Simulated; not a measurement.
# Li2P2H4O4, r2SCAN: a self-consistent calculation at fixed positions

Program: an electronic-structure code (development build), plane waves with its own PAW datasets. The cell is strained, with displaced atoms. It was generated, and needn't be a real material.

## Input

Lengths are in Å, energies in eV and positions fractional. Keys for the starting density, mixing and convergence are left out.

```yaml
crystal:
  lattice:
    - [-0.006177, 5.457406, 0.002809]
    - [4.812849, -2.734144, -0.006969]
    - [2.115271, -0.005671, -6.385388]
  atoms:
    - { symbol: Li, position: [0.228577, 0.994262, 4.5e-05] }
    - { symbol: Li, position: [0.769736, 0.015407, 0.997889] }
    - { symbol: P, position: [0.835663, 0.630266, 0.735839] }
    - { symbol: P, position: [0.176395, 0.385141, 0.277023] }
    - { symbol: H, position: [0.669168, 0.722975, 0.597131] }
    - { symbol: H, position: [0.963292, 0.295463, 0.410866] }
    - { symbol: H, position: [0.36705, 0.328693, 0.415866] }
    - { symbol: H, position: [0.078434, 0.701442, 0.556181] }
    - { symbol: O, position: [0.91012, 0.817459, 0.846399] }
    - { symbol: O, position: [0.088439, 0.196048, 0.112826] }
    - { symbol: O, position: [0.65793, 0.284269, 0.850232] }
    - { symbol: O, position: [0.35655, 0.706731, 0.152436] }
kpoints:
  mp_grid: { grid: [4, 4, 3], shift: [0.5, 0.0, 0.5] }
magnetization:
  spin_polarized: false
scf:
  occupations: { method: fermi_dirac, width: 0.032 }
  lower_state_search: "off"
hamiltonian:
  pseudopotentials: { kind: paw }
  xc: r2scan
basis:
  ecutwfc: 500
```

## Result

- Free energy: -4271.3918 eV per cell, -355.9493 eV per atom (its zero depends on the PAW datasets)
- Energy extrapolated to zero smearing: -4271.3918 eV per cell
- Valence electrons: 44
- k-points at the start of the run: 24
- Spin: not polarised

Electrons near each atom are the smooth valence density's integral over a sphere (radii in Å: Li 1.40, P 1.39, H 0.66, O 0.95). The spheres may overlap, only waves up to 11 Å⁻¹ are summed, and the values aren't ionic charges.

| Atom | Electrons |
|---|---|
| Li 1 | 3.26 |
| Li 2 | 3.61 |
| P 3 | 8.19 |
| P 4 | 7.26 |
| H 5 | 0.75 |
| H 6 | 0.89 |
| H 7 | 0.72 |
| H 8 | 0.65 |
| O 9 | 6.14 |
| O 10 | 5.81 |
| O 11 | 5.82 |
| O 12 | 5.91 |

Long-wave Fourier components of the smooth valence density, as its integral over the cell times exp(-iG·r), in electrons:

| h k l | d, Å | Re | Im |
|---|---|---|---|
| 0 0 1 | 6.383 | 15.3 | 0.92 |
| 1 -1 0 | 4.688 | 4.33 | 1.21 |
| 1 0 0 | 4.680 | 6.87 | 0.13 |
| 0 1 0 | 4.564 | 0.72 | -0.12 |
| 0 1 1 | 4.433 | 2.71 | -0.20 |
| 1 -1 -1 | 4.111 | -15.1 | 0.26 |
| 1 0 1 | 4.102 | -14.1 | 1.19 |
| 1 -1 1 | 3.515 | 16.0 | 1.34 |
| 1 0 -1 | 3.514 | 16.6 | -1.06 |
| 0 1 -1 | 3.258 | 8.92 | -2.26 |
| 0 0 2 | 3.192 | -2.14 | 0.20 |
| 0 1 2 | 3.118 | 9.05 | -2.36 |
| 1 -1 -2 | 2.864 | -9.33 | 1.35 |
| 1 0 2 | 2.860 | -9.33 | -1.08 |

This state isn't known to be the ground state.
